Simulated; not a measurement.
# Hg4Br4Ag4S4, PBE: a self-consistent calculation at fixed positions

Program: an electronic-structure code (development build), plane waves with its own PAW datasets. The cell is a slab in vacuum. It was generated, and needn't be a real material.

## Input

Lengths are in Å, energies in eV and positions fractional. Keys for the starting density, mixing and convergence are left out.

```yaml
crystal:
  lattice:
    - [4.530878, 0.0, 0.0]
    - [0.09543, -9.201665, 0.0]
    - [0.0, 0.0, 24.64447662]
  atoms:
    - { symbol: Hg, position: [0.513708, 0.259377, 0.55926513] }
    - { symbol: Hg, position: [0.506734, 0.747823, 0.36266473] }
    - { symbol: Br, position: [0.084473, 0.245216, 0.64785215] }
    - { symbol: Br, position: [0.05357, 0.773799, 0.65509513] }
    - { symbol: Br, position: [0.040792, 0.241693, 0.45271148] }
    - { symbol: Br, position: [0.083712, 0.765504, 0.46403962] }
    - { symbol: Ag, position: [0.01046, 0.073572, 0.36020964] }
    - { symbol: Ag, position: [0.018417, 0.421215, 0.34490487] }
    - { symbol: Ag, position: [0.062202, 0.56366, 0.57118952] }
    - { symbol: Ag, position: [0.090093, 0.883641, 0.56903325] }
    - { symbol: S, position: [0.500033, 0.001055, 0.55321878] }
    - { symbol: S, position: [0.546609, 0.499859, 0.55600428] }
    - { symbol: S, position: [0.506369, 0.511063, 0.37046618] }
    - { symbol: S, position: [0.534354, 0.008913, 0.37053418] }
    - { symbol: Hg, position: [0.521059, 0.019259, 0.45487393] }
    - { symbol: Hg, position: [0.509013, 0.488438, 0.45662148] }
kpoints:
  mp_grid: { grid: [4, 2, 1], shift: [0.0, 0.5, 0.0] }
magnetization:
  spin_polarized: false
scf:
  occupations: { method: fermi_dirac }
  lower_state_search: "off"
hamiltonian:
  pseudopotentials: { kind: paw }
  xc: pbe
efield:
  axis: 3
  dipole_correction: true
basis:
  ecutwfc: 420
```

## Result

- Free energy: -100355.3712 eV per cell, -6272.2107 eV per atom (its zero depends on the PAW datasets)
- Energy extrapolated to zero smearing: -100355.2770 eV per cell
- Valence electrons: 208
- k-points at the start of the run: 4
- Spin: not polarised

Electrons near each atom are the smooth valence density's integral over a sphere (radii in Å: Hg 1.40, Br 1.40, Ag 1.40, S 1.32). The spheres may overlap, only waves up to 11 Å⁻¹ are summed, and the values aren't ionic charges.

| Atom | Electrons |
|---|---|
| Hg 1 | 18.74 |
| Hg 2 | 18.75 |
| Br 3 | 5.95 |
| Br 4 | 6.09 |
| Br 5 | 6.08 |
| Br 6 | 6.07 |
| Ag 7 | 18.15 |
| Ag 8 | 17.96 |
| Ag 9 | 18.10 |
| Ag 10 | 18.27 |
| S 11 | 5.51 |
| S 12 | 5.61 |
| S 13 | 5.85 |
| S 14 | 5.90 |
| Hg 15 | 18.91 |
| Hg 16 | 18.79 |

Long-wave Fourier components of the smooth valence density, as the integral over the cell of the density times exp(-iG·r), in electrons:

| h k l | d, Å | Re | Im |
|---|---|---|---|
| 0 0 1 | 24.645 | -167 | -29.6 |
| 0 0 2 | 12.322 | 72.6 | 31.4 |
| 0 1 0 | 9.202 | -2.20 | -1.29 |
| 0 1 1 | 8.620 | -0.64 | 1.01 |
| 0 1 -1 | 8.620 | 2.80 | 2.21 |
| 0 0 3 | 8.215 | 12.8 | -1.59 |
| 0 1 2 | 7.373 | 2.26 | 1.22 |
| 0 1 -2 | 7.373 | -0.96 | -6.89 |
| 0 0 4 | 6.161 | -45.6 | -36.5 |
| 0 1 3 | 6.128 | -0.59 | -3.61 |
| 0 1 -3 | 6.128 | 0.11 | 13.9 |
| 0 1 4 | 5.120 | -2.10 | 2.26 |
| 0 1 -4 | 5.120 | -2.74 | -17.4 |
| 0 0 5 | 4.929 | 30.1 | 51.6 |

This state isn't known to be the ground state.
